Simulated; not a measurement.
# B3La3Pt6, PBE: a self-consistent calculation at fixed positions

Program: an electronic-structure code (development build), plane waves with its own PAW datasets. The cell is a slab in vacuum. It was generated, and needn't be a real material.

## Input

Lengths are in Å, energies in eV and positions fractional. Keys for the starting density, mixing and convergence are left out.

```yaml
crystal:
  lattice:
    - [7.901725, 0.0, 0.0]
    - [-0.23417, -5.476774, 0.0]
    - [0.0, 0.0, 21.0696514]
  atoms:
    - { symbol: B, position: [0.493732, 0.962299, 0.41017292] }
    - { symbol: B, position: [0.845024, 0.415246, 0.4039189] }
    - { symbol: B, position: [0.164296, 0.209434, 0.51434409] }
    - { symbol: La, position: [0.018888, 0.967594, 0.42488714] }
    - { symbol: La, position: [0.356087, 0.452719, 0.40342386] }
    - { symbol: La, position: [0.669876, 0.217138, 0.52846385] }
    - { symbol: Pt, position: [0.967953, 0.911932, 0.55600951] }
    - { symbol: Pt, position: [0.317664, 0.890128, 0.48433844] }
    - { symbol: Pt, position: [0.629439, 0.701375, 0.44892373] }
    - { symbol: Pt, position: [0.001615, 0.474666, 0.49224129] }
    - { symbol: Pt, position: [0.354294, 0.478995, 0.55254882] }
    - { symbol: Pt, position: [0.679047, 0.710781, 0.59657615] }
kpoints:
  mp_grid: { grid: [3, 4, 1], shift: [0.5, 0.0, 0.0] }
magnetization:
  spin_polarized: false
scf:
  occupations: { method: methfessel_paxton, width: 0.0708 }
  lower_state_search: "off"
hamiltonian:
  pseudopotentials: { kind: paw }
  xc: pbe
efield:
  axis: 3
  dipole_correction: true
  amplitude: -0.278
basis:
  ecutwfc: 420
```

## Result

- Free energy: -94355.0050 eV per cell, -7862.9171 eV per atom (its zero depends on the PAW datasets)
- Energy extrapolated to zero smearing: -94355.0053 eV per cell
- Valence electrons: 150
- k-points at the start of the run: 7
- Spin: not polarised

Electrons near each atom are the smooth valence density's integral over a sphere (radii in Å: B 1.15, La 1.40, Pt 1.40). The spheres may overlap, only waves up to 11 Å⁻¹ are summed, and the values aren't ionic charges.

| Atom | Electrons |
|---|---|
| B 1 | 2.78 |
| B 2 | 2.30 |
| B 3 | 2.92 |
| La 4 | 8.38 |
| La 5 | 8.28 |
| La 6 | 8.23 |
| Pt 7 | 16.93 |
| Pt 8 | 17.15 |
| Pt 9 | 17.12 |
| Pt 10 | 17.10 |
| Pt 11 | 16.88 |
| Pt 12 | 16.81 |

Long-wave Fourier components of the smooth valence density, as the integral over the cell of the density times exp(-iG·r), in electrons:

| h k l | d, Å | Re | Im |
|---|---|---|---|
| 0 0 1 | 21.070 | -137 | 1.94 |
| 0 0 2 | 10.535 | 104 | -4.03 |
| 1 0 0 | 7.894 | -3.46 | 1.70 |
| 1 0 1 | 7.393 | -5.61 | 1.02 |
| 1 0 -1 | 7.393 | 9.16 | -0.53 |
| 0 0 3 | 7.023 | -62.5 | 5.80 |
| 1 0 2 | 6.317 | 13.3 | -7.19 |
| 1 0 -2 | 6.317 | -8.39 | -3.26 |
| 0 1 0 | 5.477 | -11.1 | 31.6 |
| 0 1 1 | 5.301 | 5.09 | -28.7 |
| 0 1 -1 | 5.301 | 14.3 | -27.5 |
| 0 0 4 | 5.267 | 24.5 | -6.29 |
| 1 0 3 | 5.247 | -15.9 | 14.8 |
| 1 0 -3 | 5.247 | 1.37 | 7.42 |

This state isn't known to be the ground state.
